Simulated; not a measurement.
# CeP2O6H2, PBE: a self-consistent calculation at fixed positions

Program: an electronic-structure code (development build), plane waves with its own PAW datasets. The cell is strained, with displaced atoms. It was generated, and needn't be a real material.

## Input

Lengths are in Å, energies in eV and positions fractional. Keys for the starting density, mixing and convergence are left out.

```yaml
crystal:
  lattice:
    - [2.746142, 4.932004, -0.037402]
    - [-2.849779, 4.991839, -0.016649]
    - [-0.020476, -0.030789, 5.761216]
  atoms:
    - { symbol: Ce, position: [0.994002, 0.994562, 0.492061] }
    - { symbol: P, position: [0.6649, 0.700687, 0.185949] }
    - { symbol: P, position: [0.338207, 0.343836, 0.786973] }
    - { symbol: O, position: [0.81787, 0.826371, 0.2629] }
    - { symbol: O, position: [0.373388, 0.821848, 0.268526] }
    - { symbol: O, position: [0.795834, 0.375066, 0.261291] }
    - { symbol: O, position: [0.615972, 0.186053, 0.737245] }
    - { symbol: O, position: [0.195614, 0.170227, 0.733639] }
    - { symbol: O, position: [0.178174, 0.61903, 0.737991] }
    - { symbol: H, position: [0.66424, 0.640449, 0.939068] }
    - { symbol: H, position: [0.335827, 0.335458, 0.071722] }
kpoints:
  mp_grid: { grid: [4, 4, 3], shift: [0.0, 0.0, 0.0] }
magnetization:
  spin_polarized: false
scf:
  occupations: { method: fermi_dirac }
  lower_state_search: "off"
hamiltonian:
  pseudopotentials: { kind: paw }
  xc: pbe
basis:
  ecutwfc: 420
```

## Result

- Free energy: -11528.5667 eV per cell, -1048.0515 eV per atom (its zero depends on the PAW datasets)
- Energy extrapolated to zero smearing: -11528.5623 eV per cell
- Valence electrons: 60
- k-points at the start of the run: 26
- Spin: not polarised

Electrons near each atom are the smooth valence density's integral over a sphere (radii in Å: Ce 1.40, P 1.39, O 0.95, H 0.66). The spheres may overlap, only waves up to 11 Å⁻¹ are summed, and the values aren't ionic charges.

| Atom | Electrons |
|---|---|
| Ce 1 | 9.33 |
| P 2 | 8.64 |
| P 3 | 9.99 |
| O 4 | 6.01 |
| O 5 | 5.92 |
| O 6 | 5.73 |
| O 7 | 6.07 |
| O 8 | 5.79 |
| O 9 | 6.06 |
| H 10 | 0.72 |
| H 11 | 0.65 |

Long-wave Fourier components of the smooth valence density, as its integral over the cell times exp(-iG·r), in electrons:

| h k l | d, Å | Re | Im |
|---|---|---|---|
| 0 0 1 | 5.761 | -7.69 | -0.28 |
| 1 1 0 | 4.961 | 4.66 | 1.62 |
| 0 1 0 | 4.918 | 6.00 | 0.17 |
| 1 0 0 | 4.830 | 3.85 | 0.09 |
| 1 1 -1 | 3.780 | 6.58 | 0.66 |
| 0 1 1 | 3.743 | 6.51 | -1.06 |
| 1 1 1 | 3.739 | -21.6 | -1.50 |
| 0 1 -1 | 3.738 | -22.2 | 1.18 |
| 1 0 -1 | 3.723 | -22.3 | 0.57 |
| 1 0 1 | 3.680 | 7.38 | 0.06 |
| 0 0 2 | 2.880 | -22.9 | 0.05 |
| 1 2 0 | 2.874 | 0.24 | -1.19 |
| 2 1 0 | 2.821 | 0.49 | 1.91 |
| 1 -1 0 | 2.797 | 0.59 | -1.11 |

This state isn't known to be the ground state.
